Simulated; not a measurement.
# LaCu2Y, r2SCAN: a self-consistent calculation at fixed positions

Program: an electronic-structure code (development build), plane waves with its own PAW datasets. The cell is a known structure type with other elements put in, then strained and with its atoms displaced. It was generated, and needn't be a real material.

## Input

Lengths are in Å, energies in eV and positions fractional. Keys for the starting density, mixing and convergence are left out.

```yaml
crystal:
  lattice:
    - [-0.007783, 3.468469, 3.484745]
    - [3.426579, 0.03957, 3.437391]
    - [3.451149, 3.445686, 0.015]
  atoms:
    - { symbol: La, position: [0.021785, 0.892256, 0.983346] }
    - { symbol: Cu, position: [0.34243, 0.251502, 0.251189] }
    - { symbol: Cu, position: [0.65442, 0.73529, 0.846979] }
    - { symbol: "Y", position: [0.522605, 0.526929, 0.46909] }
kpoints:
  mp_grid: { grid: [5, 5, 5], shift: [0.5, 0.0, 0.0] }
magnetization:
  spin_polarized: false
scf:
  occupations: { method: fermi_dirac, width: 0.0159 }
  lower_state_search: "off"
hamiltonian:
  pseudopotentials: { kind: paw }
  xc: r2scan
basis:
  ecutwfc: 500
```

## Result

- Free energy: -23385.8694 eV per cell, -5846.4673 eV per atom (its zero depends on the PAW datasets)
- Energy extrapolated to zero smearing: -23385.8684 eV per cell
- Valence electrons: 60
- k-points at the start of the run: 63
- Spin: not polarised

Electrons near each atom are the smooth valence density's integral over a sphere (radii in Å: La 1.40, Cu 1.40, Y 1.40). The spheres may overlap, only waves up to 11 Å⁻¹ are summed, and the values aren't ionic charges.

| Atom | Electrons |
|---|---|
| La 1 | 8.52 |
| Cu 2 | 18.74 |
| Cu 3 | 18.80 |
| Y 4 | 9.07 |

Long-wave Fourier components of the smooth valence density, as its integral over the cell times exp(-iG·r), in electrons:

| h k l | d, Å | Re | Im |
|---|---|---|---|
| 1 0 0 | 4.007 | -19.1 | -0.02 |
| 1 1 1 | 3.995 | 8.43 | 1.61 |
| 0 0 1 | 3.972 | 8.34 | -3.67 |
| 0 1 0 | 3.934 | -3.80 | 4.73 |
| 1 1 0 | 3.453 | -14.8 | -0.60 |
| 0 1 1 | 3.443 | -19.4 | 11.6 |
| 1 0 1 | 3.437 | -17.4 | 8.90 |
| 2 1 1 | 2.458 | 21.4 | -3.61 |
| 1 0 -1 | 2.450 | 21.8 | 3.22 |
| 1 1 2 | 2.438 | 27.8 | -11.9 |
| 1 2 1 | 2.426 | 27.8 | -3.74 |
| 1 -1 0 | 2.426 | 28.0 | -2.39 |
| 0 1 -1 | 2.414 | 28.6 | 8.33 |
| 2 1 0 | 2.096 | 20.8 | 3.37 |

This state isn't known to be the ground state.
